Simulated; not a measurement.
# Sr2WFeO6, PBE with spin-orbit coupling: a self-consistent calculation at fixed positions

Program: an electronic-structure code (development build), plane waves with its own PAW datasets. The cell is a known structure type with other elements put in, at an estimated volume. It was generated, and needn't be a real material.

## Input

Lengths are in Å, energies in eV and positions fractional. Keys for the starting density, mixing and convergence are left out.

```yaml
crystal:
  lattice:
    - [0.0, 5.591255, 0.0]
    - [5.591255, 0.0, 0.0]
    - [2.795627, 2.795627, -3.966872]
  atoms:
    - { symbol: Sr, position: [0.75, 0.25, 0.5] }
    - { symbol: Sr, position: [0.25, 0.75, 0.5] }
    - { symbol: W, position: [0.5, 0.5, 0.0] }
    - { symbol: Fe, position: [0.0, 0.0, 0.0] }
    - { symbol: O, position: [0.235, 0.235, 0.53] }
    - { symbol: O, position: [0.765, 0.765, 0.47] }
    - { symbol: O, position: [0.248, 0.248, 0.0] }
    - { symbol: O, position: [0.248, 0.752, 0.0] }
    - { symbol: O, position: [0.752, 0.752, 0.0] }
    - { symbol: O, position: [0.752, 0.248, 0.0] }
kpoints:
  mp_grid: { grid: [4, 4, 5], shift: [0.0, 0.0, 0.5] }
magnetization:
  noncollinear: true
  spin_orbit: true
scf:
  occupations: { method: fermi_dirac }
hamiltonian:
  pseudopotentials: { kind: paw_fr }
  xc: pbe
basis:
  ecutwfc: 420
```

## Result

- Free energy: -25392.1314 eV per cell, -2539.2131 eV per atom (its zero depends on the PAW datasets)
- Energy extrapolated to zero smearing: -25392.1078 eV per cell
- Valence electrons: 86
- k-points at the start of the run: 27
- Spin: spinor wavefunctions, with every site's spin moment under 0.01 μB

Electrons near each atom are the smooth valence density's integral over a sphere (radii in Å: Sr 1.40, W 1.40, Fe 1.40, O 0.95). The spheres may overlap, only waves up to 11 Å⁻¹ are summed, and the values aren't ionic charges.

| Atom | Electrons |
|---|---|
| Sr 1 | 8.03 |
| Sr 2 | 8.03 |
| W 3 | 12.80 |
| Fe 4 | 16.83 |
| O 5 | 5.70 |
| O 6 | 5.70 |
| O 7 | 5.71 |
| O 8 | 5.71 |
| O 9 | 5.71 |
| O 10 | 5.71 |

Long-wave Fourier components of the smooth valence density, as its integral over the cell times exp(-iG·r), in electrons:

| h k l | d, Å | Re | Im |
|---|---|---|---|
| 0 1 0 | 4.570 | 4.71 | 0.00 |
| 0 1 1 | 4.570 | 4.71 | 0.00 |
| 1 0 0 | 4.570 | 4.71 | 0.00 |
| 1 0 1 | 4.570 | 4.71 | 0.00 |
| 0 0 1 | 3.967 | 20.3 | 0.00 |
| 1 1 1 | 3.954 | 20.1 | 0.00 |
| 1 -1 0 | 3.954 | 20.1 | 0.00 |
| 1 1 0 | 2.800 | 17.5 | 0.00 |
| 1 1 2 | 2.800 | 17.5 | 0.00 |
| 1 -1 1 | 2.800 | 17.5 | 0.00 |
| 1 -1 -1 | 2.800 | 17.5 | 0.00 |
| 0 2 1 | 2.796 | 17.4 | 0.00 |
| 2 0 1 | 2.796 | 17.4 | 0.00 |
| 0 1 2 | 2.391 | 2.55 | 0.00 |

A later search on this cell and these settings reached a state 3.1 meV per atom lower, so the state above isn't the ground state.
